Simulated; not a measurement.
# Sr4Cl2, r2SCAN: a self-consistent calculation at fixed positions

Program: an electronic-structure code (development build), plane waves with its own PAW datasets. The cell is a known structure type with other elements put in, then strained and with its atoms displaced. It was generated, and needn't be a real material.

## Input

Lengths are in Å, energies in eV and positions fractional. Keys for the starting density, mixing and convergence are left out.

```yaml
crystal:
  lattice:
    - [-0.0303, 4.76585, 0.007779]
    - [4.758644, -0.0303, -0.024699]
    - [2.407752, 2.354049, -8.82315]
  atoms:
    - { symbol: Sr, position: [0.523203, 0.994986, 0.021547] }
    - { symbol: Sr, position: [0.982441, 0.487793, 0.008274] }
    - { symbol: Sr, position: [0.349047, 0.311756, 0.328378] }
    - { symbol: Sr, position: [0.684676, 0.653308, 0.637839] }
    - { symbol: Cl, position: [0.153314, 0.159494, 0.706629] }
    - { symbol: Cl, position: [0.839525, 0.852411, 0.2703] }
kpoints:
  mp_grid: { grid: [4, 4, 2], shift: [0.5, 0.0, 0.5] }
magnetization:
  spin_polarized: false
scf:
  occupations: { method: fermi_dirac, width: 0.053 }
  lower_state_search: "off"
hamiltonian:
  pseudopotentials: { kind: paw }
  xc: r2scan
basis:
  ecutwfc: 500
```

## Result

- Free energy: -16391.4032 eV per cell, -2731.9005 eV per atom (its zero depends on the PAW datasets)
- Energy extrapolated to zero smearing: -16391.3687 eV per cell
- Valence electrons: 54
- k-points at the start of the run: 16
- Spin: not polarised

Electrons near each atom are the smooth valence density's integral over a sphere (radii in Å: Sr 1.40, Cl 1.28). The spheres may overlap, only waves up to 11 Å⁻¹ are summed, and the values aren't ionic charges.

| Atom | Electrons |
|---|---|
| Sr 1 | 8.15 |
| Sr 2 | 8.14 |
| Sr 3 | 8.04 |
| Sr 4 | 7.96 |
| Cl 5 | 6.18 |
| Cl 6 | 6.22 |

Long-wave Fourier components of the smooth valence density, as its integral over the cell times exp(-iG·r), in electrons:

| h k l | d, Å | Re | Im |
|---|---|---|---|
| 0 0 1 | 8.814 | 5.27 | -2.91 |
| 0 1 1 | 4.606 | 0.99 | -1.87 |
| 1 0 0 | 4.604 | -1.00 | 2.49 |
| 1 0 1 | 4.597 | 1.48 | 3.02 |
| 0 1 0 | 4.582 | -0.61 | -1.30 |
| 0 0 2 | 4.407 | -0.71 | -4.79 |
| 0 1 2 | 3.716 | 2.87 | 1.59 |
| 1 0 -1 | 3.707 | 2.50 | -1.03 |
| 1 0 2 | 3.696 | 4.18 | 2.27 |
| 0 1 -1 | 3.680 | 2.90 | 1.16 |
| 1 -1 0 | 3.389 | 8.34 | -0.98 |
| 1 1 1 | 3.346 | 8.42 | 2.18 |
| 1 -1 -1 | 3.173 | -16.3 | 1.45 |
| 1 -1 1 | 3.153 | -16.1 | 2.03 |

This state isn't known to be the ground state.
